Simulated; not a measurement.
# Mo, PBE: a self-consistent calculation at fixed positions

Program: an electronic-structure code (development build), plane waves with its own PAW datasets. The cell is a known structure type with other elements put in, then strained and with its atoms displaced. It was generated, and needn't be a real material.

## Input

Lengths are in Å, energies in eV and positions fractional. Keys for the starting density, mixing and convergence are left out.

```yaml
crystal:
  lattice:
    - [-2.058648, 1.955924, 2.214178]
    - [2.004767, -1.923354, 2.133711]
    - [1.963606, 1.828312, -2.183862]
  atoms:
    - { symbol: Mo, position: [0.027105, 0.969489, 0.989602] }
kpoints:
  mp_grid: { grid: [6, 6, 7], shift: [0.5, 0.0, 0.5] }
magnetization:
  spin_polarized: false
scf:
  occupations: { method: fermi_dirac, width: 0.0488 }
  lower_state_search: "off"
hamiltonian:
  pseudopotentials: { kind: paw }
  xc: pbe
basis:
  ecutwfc: 420
```

## Result

- Free energy: -4952.2394 eV per cell, -4952.2394 eV per atom (its zero depends on the PAW datasets)
- Energy extrapolated to zero smearing: -4952.2316 eV per cell
- Valence electrons: 14
- k-points at the start of the run: 126
- Spin: not polarised

Electrons near each atom are the smooth valence density's integral over a sphere (radii in Å: Mo 1.40). The spheres may overlap, only waves up to 11 Å⁻¹ are summed, and the values aren't ionic charges.

| Atom | Electrons |
|---|---|
| Mo 1 | 11.88 |

Long-wave Fourier components of the smooth valence density, as its integral over the cell times exp(-iG·r), in electrons:

| h k l | d, Å | Re | Im |
|---|---|---|---|
| 1 0 -1 | 2.965 | 7.25 | -1.74 |
| 0 1 0 | 2.894 | 7.12 | 1.38 |
| 1 0 0 | 2.873 | 7.09 | -1.22 |
| 0 1 -1 | 2.832 | 7.02 | 0.89 |
| 1 -1 0 | 2.805 | 6.56 | -2.49 |
| 0 0 1 | 2.671 | 6.60 | 0.43 |
| 1 1 -1 | 2.173 | 5.00 | -0.22 |
| 1 -1 -1 | 1.982 | 3.92 | -1.78 |
| 1 -1 1 | 1.890 | 3.76 | -1.15 |
| 2 0 -1 | 1.742 | 3.13 | -1.34 |
| 0 2 -1 | 1.695 | 3.04 | 1.00 |
| 1 1 -2 | 1.691 | 3.20 | -0.35 |
| 1 1 0 | 1.681 | 3.17 | 0.07 |
| 2 -1 -1 | 1.674 | 2.56 | -1.74 |

This state isn't known to be the ground state.
